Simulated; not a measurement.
# LaSn3, r2SCAN: a self-consistent calculation at fixed positions

Program: an electronic-structure code (development build), plane waves with its own PAW datasets. The cell is a known structure type with other elements put in, at an estimated volume. It was generated, and needn't be a real material.

## Input

Lengths are in Å, energies in eV and positions fractional. Keys for the starting density, mixing and convergence are left out.

```yaml
crystal:
  lattice:
    - [5.019615, 0.0, 0.0]
    - [0.0, 5.019615, 0.0]
    - [0.0, 0.0, 5.019615]
  atoms:
    - { symbol: La, position: [0.0, 0.0, 0.0] }
    - { symbol: Sn, position: [0.0, 0.5, 0.5] }
    - { symbol: Sn, position: [0.5, 0.0, 0.5] }
    - { symbol: Sn, position: [0.5, 0.5, 0.0] }
kpoints:
  mp_grid: { grid: [4, 4, 4], shift: [0.0, 0.0, 0.0] }
magnetization:
  spin_polarized: false
scf:
  occupations: { method: fermi_dirac }
  lower_state_search: "off"
hamiltonian:
  pseudopotentials: { kind: paw }
  xc: r2scan
basis:
  ecutwfc: 500
```

## Result

- Free energy: -24382.4571 eV per cell, -6095.6143 eV per atom (its zero depends on the PAW datasets)
- Energy extrapolated to zero smearing: -24382.4042 eV per cell
- Valence electrons: 53
- k-points at the start of the run: 10
- Spin: not polarised

Electrons near each atom are the smooth valence density's integral over a sphere (radii in Å: La 1.40, Sn 1.40). The spheres may overlap, only waves up to 11 Å⁻¹ are summed, and the values aren't ionic charges.

| Atom | Electrons |
|---|---|
| La 1 | 8.12 |
| Sn 2 | 12.11 |
| Sn 3 | 12.11 |
| Sn 4 | 12.11 |

Long-wave Fourier components of the smooth valence density, as its integral over the cell times exp(-iG·r), in electrons:

| h k l | d, Å | Re | Im |
|---|---|---|---|
| 0 0 1 | 5.020 | -3.96 | 0.00 |
| 0 1 0 | 5.020 | -3.96 | 0.00 |
| 1 0 0 | 5.020 | -3.96 | 0.00 |
| 0 1 1 | 3.549 | -4.29 | 0.00 |
| 0 1 -1 | 3.549 | -4.29 | 0.00 |
| 1 0 1 | 3.549 | -4.29 | 0.00 |
| 1 0 -1 | 3.549 | -4.29 | 0.00 |
| 1 1 0 | 3.549 | -4.29 | 0.00 |
| 1 -1 0 | 3.549 | -4.29 | 0.00 |
| 1 1 1 | 2.898 | 27.3 | 0.00 |
| 1 1 -1 | 2.898 | 27.3 | 0.00 |
| 1 -1 1 | 2.898 | 27.3 | 0.00 |
| 1 -1 -1 | 2.898 | 27.3 | 0.00 |
| 0 0 2 | 2.510 | 23.2 | 0.00 |

This state isn't known to be the ground state.
